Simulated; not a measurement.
# Bi4Fe4O12, PBE +U: a self-consistent calculation at fixed positions

Program: an electronic-structure code (development build), plane waves with its own PAW datasets. The cell matches entry 7233675 of the Crystallography Open Database, at 0.964 times its volume per atom.

## Input

Lengths are in Å, energies in eV and positions fractional. Keys for the starting density, mixing and convergence are left out.

```yaml
crystal:
  lattice:
    - [2.75740508, 1.59199543, 4.57026124]
    - [-5.51481016, 3.18399085, 9.14052249]
    - [0.0, -3.18398097, 4.57026124]
  atoms:
    - { symbol: Bi, position: [0.0, 0.0, 0.0] }
    - { symbol: Bi, position: [0.0, 0.5, 0.0] }
    - { symbol: Bi, position: [0.5, 0.25, 0.5] }
    - { symbol: Bi, position: [0.5, 0.75, 0.5] }
    - { symbol: Fe, position: [0.22109, 0.110545, 0.22109], spin: 4.0 }
    - { symbol: Fe, position: [0.22109, 0.610545, 0.22109], spin: 4.0 }
    - { symbol: Fe, position: [0.72109, 0.360545, 0.72109], spin: -4.0 }
    - { symbol: Fe, position: [0.72109, 0.860545, 0.72109], spin: -4.0 }
    - { symbol: O, position: [0.3983, 0.261915, 0.93489] }
    - { symbol: O, position: [0.3983, 0.761915, 0.93489] }
    - { symbol: O, position: [0.93489, 0.19915, 0.52383] }
    - { symbol: O, position: [0.93489, 0.69915, 0.52383] }
    - { symbol: O, position: [0.52383, 0.467445, 0.3983] }
    - { symbol: O, position: [0.52383, 0.967445, 0.3983] }
    - { symbol: O, position: [0.43489, 0.011915, 0.8983] }
    - { symbol: O, position: [0.43489, 0.511915, 0.8983] }
    - { symbol: O, position: [0.02383, 0.44915, 0.43489] }
    - { symbol: O, position: [0.02383, 0.94915, 0.43489] }
    - { symbol: O, position: [0.8983, 0.217445, 0.02383] }
    - { symbol: O, position: [0.8983, 0.717445, 0.02383] }
kpoints:
  mp_grid: { grid: [4, 2, 4], shift: [0.5, 0.5, 0.5] }
magnetization:
  spin_polarized: true
scf:
  occupations: { method: fermi_dirac }
hamiltonian:
  pseudopotentials: { kind: paw }
  xc: pbe
  hubbard:
    projectors: all-electron-ortho-atomic
    sites: [{ species: Fe, l: d, u_eff: 2.02 }]
total_charge: 1
basis:
  ecutwfc: 420
```

## Result

- Free energy: -74319.6381 eV per cell, -3715.9819 eV per atom (its zero depends on the PAW datasets)
- Energy extrapolated to zero smearing: -74319.5163 eV per cell
- Valence electrons: 195
- k-points at the start of the run: 16
- Spin: collinear
- Total spin moment of the cell: about 0.0 μB

Electrons near each atom are the smooth valence density's integral over a sphere (radii in Å: Bi 1.40, Fe 1.40, O 0.95). The spheres may overlap, only waves up to 11 Å⁻¹ are summed, and the values aren't ionic charges. The spin moments are the program's own, from other spheres that don't overlap.

| Atom | Electrons | Spin moment, μB |
|---|---|---|
| Bi 1 | 12.66 | 0.00 |
| Bi 2 | 12.66 | 0.00 |
| Bi 3 | 12.66 | 0.00 |
| Bi 4 | 12.66 | 0.00 |
| Fe 5 | 16.03 | 3.55 |
| Fe 6 | 16.03 | 3.55 |
| Fe 7 | 16.03 | -3.55 |
| Fe 8 | 16.03 | -3.55 |
| O 9 | 5.68 | 0.04 |
| O 10 | 5.68 | 0.04 |
| O 11 | 5.68 | 0.04 |
| O 12 | 5.68 | 0.04 |
| O 13 | 5.68 | 0.04 |
| O 14 | 5.68 | 0.04 |
| O 15 | 5.68 | -0.04 |
| O 16 | 5.68 | -0.04 |
| O 17 | 5.68 | -0.04 |
| O 18 | 5.68 | -0.04 |
| O 19 | 5.68 | -0.04 |
| O 20 | 5.68 | -0.04 |

Long-wave Fourier components of the smooth valence density, as its integral over the cell times exp(-iG·r), in electrons:

| h k l | d, Å | Re | Im |
|---|---|---|---|
| 1 2 0 | 3.919 | -19.9 | -31.2 |
| 0 2 1 | 3.919 | -19.9 | -31.2 |
| 1 0 1 | 3.919 | -19.9 | -31.2 |
| 1 2 2 | 2.785 | 52.3 | 16.6 |
| 1 4 1 | 2.785 | 52.3 | 16.6 |
| 2 2 1 | 2.785 | 52.3 | 16.6 |
| 1 0 -1 | 2.757 | 52.3 | 0.00 |
| 0 2 -1 | 2.757 | 52.3 | 0.00 |
| 1 -2 0 | 2.757 | 52.3 | 0.00 |
| 2 2 0 | 2.361 | 17.0 | -13.5 |
| 1 4 0 | 2.361 | -17.0 | 13.5 |
| 0 2 2 | 2.361 | -17.0 | 13.5 |
| 1 0 2 | 2.361 | 17.0 | -13.5 |
| 0 4 1 | 2.361 | 17.0 | -13.5 |

This state isn't known to be the ground state.
